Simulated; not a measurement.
# La4Ni2O8, a composed functional: a self-consistent calculation at fixed positions

Program: an electronic-structure code (development build), plane waves with its own PAW datasets. The cell matches entry 1006045 of the Crystallography Open Database, at 1.035 times its volume per atom.

## Input

Lengths are in Å, energies in eV and positions fractional. Keys for the starting density, mixing and convergence are left out.

```yaml
crystal:
  lattice:
    - [-2.75671049, 0.0, 6.32881525]
    - [0.0, -5.59192543, 0.0]
    - [2.75671049, 0.0, 6.32881525]
  atoms:
    - { symbol: La, position: [0.3634, 0.0099, 0.3634] }
    - { symbol: La, position: [0.8634, 0.4901, 0.8634] }
    - { symbol: La, position: [0.6366, 0.9901, 0.6366] }
    - { symbol: La, position: [0.1366, 0.5099, 0.1366] }
    - { symbol: Ni, position: [0.0, 0.0, 0.0] }
    - { symbol: Ni, position: [0.5, 0.5, 0.5] }
    - { symbol: O, position: [0.7405, 0.75, 0.2405] }
    - { symbol: O, position: [0.7595, 0.25, 0.2595] }
    - { symbol: O, position: [0.2595, 0.25, 0.7595] }
    - { symbol: O, position: [0.2405, 0.75, 0.7405] }
    - { symbol: O, position: [0.1778, 0.9603, 0.1778] }
    - { symbol: O, position: [0.6778, 0.5397, 0.6778] }
    - { symbol: O, position: [0.8222, 0.0397, 0.8222] }
    - { symbol: O, position: [0.3222, 0.4603, 0.3222] }
kpoints:
  mp_grid: { grid: [4, 3, 4], shift: [0.0, 0.5, 0.0] }
magnetization:
  spin_polarized: false
scf:
  occupations: { method: fermi_dirac }
  lower_state_search: "off"
hamiltonian:
  pseudopotentials: { kind: paw }
  xc:
    exchange: { pbe: { weight: 1.0, kappa: 1.181, mu: 0.1587 } }
    correlation: pbe
basis:
  ecutwfc: 420
```

## Result

- Free energy: -40919.5721 eV per cell, -2922.8266 eV per atom (its zero depends on the PAW datasets)
- Energy extrapolated to zero smearing: -40919.4904 eV per cell
- Valence electrons: 128
- k-points at the start of the run: 14
- Spin: not polarised

Electrons near each atom are the smooth valence density's integral over a sphere (radii in Å: La 1.40, Ni 1.38, O 0.95). The spheres may overlap, only waves up to 11 Å⁻¹ are summed, and the values aren't ionic charges.

| Atom | Electrons |
|---|---|
| La 1 | 8.20 |
| La 2 | 8.20 |
| La 3 | 8.20 |
| La 4 | 8.20 |
| Ni 5 | 18.10 |
| Ni 6 | 18.10 |
| O 7 | 5.68 |
| O 8 | 5.68 |
| O 9 | 5.68 |
| O 10 | 5.68 |
| O 11 | 5.58 |
| O 12 | 5.58 |
| O 13 | 5.58 |
| O 14 | 5.58 |

Long-wave Fourier components of the smooth valence density, as its integral over the cell times exp(-iG·r), in electrons:

| h k l | d, Å | Re | Im |
|---|---|---|---|
| 1 0 1 | 6.329 | 37.1 | 0.00 |
| 1 1 1 | 4.191 | 3.20 | 0.00 |
| 1 -1 1 | 4.191 | -3.20 | 0.00 |
| 0 1 1 | 3.750 | 23.7 | 0.00 |
| 0 1 -1 | 3.750 | 23.7 | 0.00 |
| 1 1 0 | 3.750 | 23.7 | 0.00 |
| 1 -1 0 | 3.750 | 23.7 | 0.00 |
| 2 0 2 | 3.164 | 24.5 | 0.00 |
| 1 1 2 | 2.874 | 22.4 | 0.00 |
| 1 -1 2 | 2.874 | 22.4 | 0.00 |
| 2 1 1 | 2.874 | 22.4 | 0.00 |
| 2 -1 1 | 2.874 | 22.4 | 0.00 |
| 0 2 0 | 2.796 | 38.4 | 0.00 |
| 1 0 -1 | 2.757 | 40.0 | 0.00 |

This state isn't known to be the ground state.
